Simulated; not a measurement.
# Ce2C4B4, PBE: a self-consistent calculation at fixed positions

Program: an electronic-structure code (development build), plane waves with its own PAW datasets. The cell matches entry 1521691 of the Crystallography Open Database, at 0.988 times its volume per atom.

## Input

Lengths are in Å, energies in eV and positions fractional. Keys for the starting density, mixing and convergence are left out.

```yaml
crystal:
  lattice:
    - [5.373355, 0.0, 0.0]
    - [0.0, 5.373355, 0.0]
    - [0.0, 0.0, 3.828209]
  atoms:
    - { symbol: Ce, position: [0.0, 0.0, 0.0] }
    - { symbol: Ce, position: [0.5, 0.5, 0.0] }
    - { symbol: C, position: [0.16, 0.66, 0.5] }
    - { symbol: C, position: [0.34, 0.16, 0.5] }
    - { symbol: C, position: [0.84, 0.34, 0.5] }
    - { symbol: C, position: [0.66, 0.84, 0.5] }
    - { symbol: B, position: [0.361, 0.861, 0.5] }
    - { symbol: B, position: [0.139, 0.361, 0.5] }
    - { symbol: B, position: [0.639, 0.139, 0.5] }
    - { symbol: B, position: [0.861, 0.639, 0.5] }
kpoints:
  mp_grid: { grid: [4, 4, 5], shift: [0.0, 0.0, 0.5] }
magnetization:
  spin_polarized: false
scf:
  occupations: { method: fermi_dirac }
  lower_state_search: "off"
hamiltonian:
  pseudopotentials: { kind: paw }
  xc: pbe
basis:
  ecutwfc: 420
```

## Result

- Free energy: -14782.9942 eV per cell, -1478.2994 eV per atom (its zero depends on the PAW datasets)
- Energy extrapolated to zero smearing: -14782.8132 eV per cell
- Valence electrons: 52
- k-points at the start of the run: 18
- Spin: not polarised

Electrons near each atom are the smooth valence density's integral over a sphere (radii in Å: Ce 1.40, C 1.06, B 1.15). The spheres may overlap, only waves up to 11 Å⁻¹ are summed, and the values aren't ionic charges.

| Atom | Electrons |
|---|---|
| Ce 1 | 9.41 |
| Ce 2 | 9.41 |
| C 3 | 4.28 |
| C 4 | 4.28 |
| C 5 | 4.28 |
| C 6 | 4.28 |
| B 7 | 3.78 |
| B 8 | 3.78 |
| B 9 | 3.78 |
| B 10 | 3.78 |

Long-wave Fourier components of the smooth valence density, as its integral over the cell times exp(-iG·r), in electrons:

| h k l | d, Å | Re | Im |
|---|---|---|---|
| 0 0 1 | 3.828 | -6.28 | 0.00 |
| 1 1 0 | 3.800 | 6.40 | 0.00 |
| 1 -1 0 | 3.800 | 6.40 | 0.00 |
| 1 1 1 | 2.697 | 11.8 | 0.00 |
| 1 1 -1 | 2.697 | 11.8 | 0.00 |
| 1 -1 1 | 2.697 | 11.8 | 0.00 |
| 1 -1 -1 | 2.697 | 11.8 | 0.00 |
| 0 2 0 | 2.687 | 2.76 | 0.00 |
| 2 0 0 | 2.687 | 2.76 | 0.00 |
| 1 2 0 | 2.403 | -2.80 | 0.00 |
| 1 -2 0 | 2.403 | 2.80 | 0.00 |
| 2 1 0 | 2.403 | 2.80 | 0.00 |
| 2 -1 0 | 2.403 | -2.80 | 0.00 |
| 0 2 1 | 2.199 | 7.65 | 0.00 |

This state isn't known to be the ground state.
